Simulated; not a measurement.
# Ba2CaOsO6, a composed functional: a self-consistent calculation at fixed positions

Program: an electronic-structure code (development build), plane waves with its own PAW datasets. The cell is strained, with displaced atoms. It was generated, and needn't be a real material.

## Input

Lengths are in Å, energies in eV and positions fractional. Keys for the starting density, mixing and convergence are left out.

```yaml
crystal:
  lattice:
    - [0.132974, 4.144637, 4.328933]
    - [4.294266, 0.219366, 4.242542]
    - [4.321641, 4.085621, 0.19199]
  atoms:
    - { symbol: Ba, position: [0.256816, 0.245076, 0.232619] }
    - { symbol: Ba, position: [0.745279, 0.73693, 0.756159] }
    - { symbol: Ca, position: [0.503046, 0.493508, 0.478664] }
    - { symbol: Os, position: [0.940076, 0.013708, 0.014934] }
    - { symbol: O, position: [0.735566, 0.239488, 0.249499] }
    - { symbol: O, position: [0.224211, 0.780806, 0.215216] }
    - { symbol: O, position: [0.267543, 0.747215, 0.748613] }
    - { symbol: O, position: [0.765927, 0.21751, 0.737549] }
    - { symbol: O, position: [0.235661, 0.226529, 0.783832] }
    - { symbol: O, position: [0.800827, 0.729647, 0.235924] }
kpoints:
  mp_grid: { grid: [4, 4, 4], shift: [0.0, 0.5, 0.5] }
magnetization:
  spin_polarized: false
scf:
  occupations: { method: fermi_dirac }
  lower_state_search: "off"
hamiltonian:
  pseudopotentials: { kind: paw }
  xc: { exchange: { rpbe: 0.15, slater: 0.85 }, correlation: pbesol }
basis:
  ecutwfc: 420
```

## Result

- Free energy: -27709.4407 eV per cell, -2770.9441 eV per atom (its zero depends on the PAW datasets)
- Energy extrapolated to zero smearing: -27709.3120 eV per cell
- Valence electrons: 82
- k-points at the start of the run: 32
- Spin: not polarised

Electrons near each atom are the smooth valence density's integral over a sphere (radii in Å: Ba 1.40, Ca 1.40, Os 1.40, O 0.95). The spheres may overlap, only waves up to 11 Å⁻¹ are summed, and the values aren't ionic charges.

| Atom | Electrons |
|---|---|
| Ba 1 | 7.37 |
| Ba 2 | 7.36 |
| Ca 3 | 9.18 |
| Os 4 | 15.62 |
| O 5 | 5.64 |
| O 6 | 5.61 |
| O 7 | 5.52 |
| O 8 | 5.69 |
| O 9 | 5.54 |
| O 10 | 5.71 |

Long-wave Fourier components of the smooth valence density, as its integral over the cell times exp(-iG·r), in electrons:

| h k l | d, Å | Re | Im |
|---|---|---|---|
| 1 1 1 | 4.994 | 6.47 | 1.16 |
| 1 0 0 | 4.788 | 5.76 | 4.16 |
| 0 0 1 | 4.692 | 7.77 | -1.98 |
| 0 1 0 | 4.645 | 6.63 | -1.29 |
| 0 1 1 | 4.238 | 17.4 | 0.01 |
| 1 1 0 | 4.181 | 17.7 | 3.35 |
| 1 0 1 | 3.997 | 17.7 | -0.04 |
| 1 2 1 | 3.011 | 12.1 | 3.15 |
| 2 1 1 | 2.991 | 11.3 | 5.74 |
| 1 1 2 | 2.964 | 12.3 | -0.86 |
| 1 0 -1 | 2.943 | 11.4 | 2.34 |
| 1 -1 0 | 2.854 | 10.5 | 1.16 |
| 0 1 -1 | 2.797 | 11.6 | -0.51 |
| 1 2 2 | 2.600 | 0.46 | -1.93 |

This state isn't known to be the ground state.
